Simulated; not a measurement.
# Ba2B3O6, BLYP: a self-consistent calculation at fixed positions

Program: an electronic-structure code (development build), plane waves with its own PAW datasets. The cell is a known structure type with other elements put in, then strained and with its atoms displaced. It was generated, and needn't be a real material.

## Input

Lengths are in Å, energies in eV and positions fractional. Keys for the starting density, mixing and convergence are left out.

```yaml
crystal:
  lattice:
    - [2.638157, 4.568861, -0.002587]
    - [-2.666809, 4.585404, -0.011491]
    - [0.018728, -3.059799, 5.402169]
  atoms:
    - { symbol: Ba, position: [0.224694, 0.255603, 0.690014] }
    - { symbol: Ba, position: [0.752737, 0.764711, 0.317873] }
    - { symbol: B, position: [0.409619, 0.421725, 0.231784] }
    - { symbol: B, position: [0.596003, 0.593067, 0.783676] }
    - { symbol: O, position: [0.255325, 0.722538, 0.241858] }
    - { symbol: O, position: [0.229744, 0.264247, 0.222592] }
    - { symbol: O, position: [0.712249, 0.256507, 0.231737] }
    - { symbol: O, position: [0.758479, 0.275434, 0.768952] }
    - { symbol: O, position: [0.294893, 0.742473, 0.770248] }
    - { symbol: O, position: [0.724967, 0.760896, 0.763295] }
    - { symbol: B, position: [0.967387, 0.018241, 0.981359] }
kpoints:
  mp_grid: { grid: [4, 4, 4], shift: [0.5, 0.0, 0.5] }
magnetization:
  spin_polarized: false
scf:
  occupations: { method: fermi_dirac, width: 0.0233 }
  lower_state_search: "off"
hamiltonian:
  pseudopotentials: { kind: paw }
  xc: blyp
basis:
  ecutwfc: 420
```

## Result

- Free energy: -15828.6603 eV per cell, -1438.9691 eV per atom (its zero depends on the PAW datasets)
- Energy extrapolated to zero smearing: -15828.6587 eV per cell
- Valence electrons: 65
- k-points at the start of the run: 32
- Spin: not polarised

Electrons near each atom are the smooth valence density's integral over a sphere (radii in Å: Ba 1.40, B 1.15, O 0.95). The spheres may overlap, only waves up to 11 Å⁻¹ are summed, and the values aren't ionic charges.

| Atom | Electrons |
|---|---|
| Ba 1 | 7.45 |
| Ba 2 | 7.46 |
| B 3 | 4.90 |
| B 4 | 4.99 |
| O 5 | 5.85 |
| O 6 | 5.74 |
| O 7 | 5.84 |
| O 8 | 5.81 |
| O 9 | 5.86 |
| O 10 | 5.81 |
| B 11 | 2.10 |

Long-wave Fourier components of the smooth valence density, as its integral over the cell times exp(-iG·r), in electrons:

| h k l | d, Å | Re | Im |
|---|---|---|---|
| 0 0 1 | 5.397 | 1.16 | 0.27 |
| 0 1 0 | 4.422 | -3.37 | -0.01 |
| 1 1 -1 | 4.408 | -1.56 | 0.12 |
| 1 0 0 | 4.406 | -3.07 | 0.40 |
| 0 1 -1 | 4.009 | 3.22 | -1.55 |
| 1 0 -1 | 3.982 | 3.42 | 0.29 |
| 1 1 0 | 3.979 | 2.69 | -1.24 |
| 1 1 -2 | 3.037 | -4.55 | -0.32 |
| 1 0 1 | 3.034 | -3.76 | -0.54 |
| 0 1 1 | 3.033 | -3.29 | -0.31 |
| 0 0 2 | 2.699 | -29.6 | 0.52 |
| 0 1 -2 | 2.654 | 11.0 | -0.58 |
| 1 -1 0 | 2.652 | -0.20 | 3.46 |
| 1 2 -1 | 2.652 | -0.17 | 0.00 |

This state isn't known to be the ground state.
